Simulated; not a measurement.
# Ag2P4, PBE with spin-orbit coupling: a self-consistent calculation at fixed positions

Program: an electronic-structure code (development build), plane waves with its own PAW datasets. The cell is a known structure type with other elements put in, at an estimated volume. It was generated, and needn't be a real material.

## Input

Lengths are in Å, energies in eV and positions fractional. Keys for the starting density, mixing and convergence are left out.

```yaml
crystal:
  lattice:
    - [5.234638, 0.0, 0.0]
    - [0.0, 6.05659, 0.0]
    - [0.0, 0.0, 2.994637]
  atoms:
    - { symbol: Ag, position: [0.0, 0.0, 0.0] }
    - { symbol: Ag, position: [0.5, 0.5, 0.5] }
    - { symbol: P, position: [0.1634, 0.3723, 0.0] }
    - { symbol: P, position: [0.8366, 0.6277, 0.0] }
    - { symbol: P, position: [0.6634, 0.1277, 0.5] }
    - { symbol: P, position: [0.3366, 0.8723, 0.5] }
kpoints:
  mp_grid: { grid: [4, 3, 6], shift: [0.0, 0.5, 0.5] }
magnetization:
  noncollinear: true
  spin_orbit: true
scf:
  occupations: { method: fermi_dirac }
hamiltonian:
  pseudopotentials: { kind: paw_fr }
  xc: pbe
basis:
  ecutwfc: 420
```

## Result

- Free energy: -18205.3666 eV per cell, -3034.2278 eV per atom (its zero depends on the PAW datasets)
- Energy extrapolated to zero smearing: -18205.3153 eV per cell
- Valence electrons: 58
- k-points at the start of the run: 18
- Spin: spinor wavefunctions, with every site's spin moment under 0.01 μB

Electrons near each atom are the smooth valence density's integral over a sphere (radii in Å: Ag 1.40, P 1.39). The spheres may overlap, only waves up to 11 Å⁻¹ are summed, and the values aren't ionic charges.

| Atom | Electrons |
|---|---|
| Ag 1 | 18.58 |
| Ag 2 | 18.58 |
| P 3 | 4.64 |
| P 4 | 4.64 |
| P 5 | 4.64 |
| P 6 | 4.64 |

Long-wave Fourier components of the smooth valence density, as its integral over the cell times exp(-iG·r), in electrons:

| h k l | d, Å | Re | Im |
|---|---|---|---|
| 1 1 0 | 3.960 | 25.6 | 0.00 |
| 1 -1 0 | 3.960 | 25.6 | 0.00 |
| 0 2 0 | 3.028 | 25.0 | 0.00 |
| 0 1 1 | 2.684 | 19.3 | 0.00 |
| 0 1 -1 | 2.684 | 19.3 | 0.00 |
| 1 2 0 | 2.621 | 4.16 | 0.00 |
| 1 -2 0 | 2.621 | -4.16 | 0.00 |
| 2 0 0 | 2.617 | 20.2 | 0.00 |
| 1 0 1 | 2.599 | 24.8 | 0.00 |
| 1 0 -1 | 2.599 | 24.8 | 0.00 |
| 2 1 0 | 2.403 | -2.33 | 0.00 |
| 2 -1 0 | 2.403 | 2.33 | 0.00 |
| 1 1 1 | 2.389 | -2.18 | 0.00 |
| 1 1 -1 | 2.389 | -2.18 | 0.00 |

This state isn't known to be the ground state.
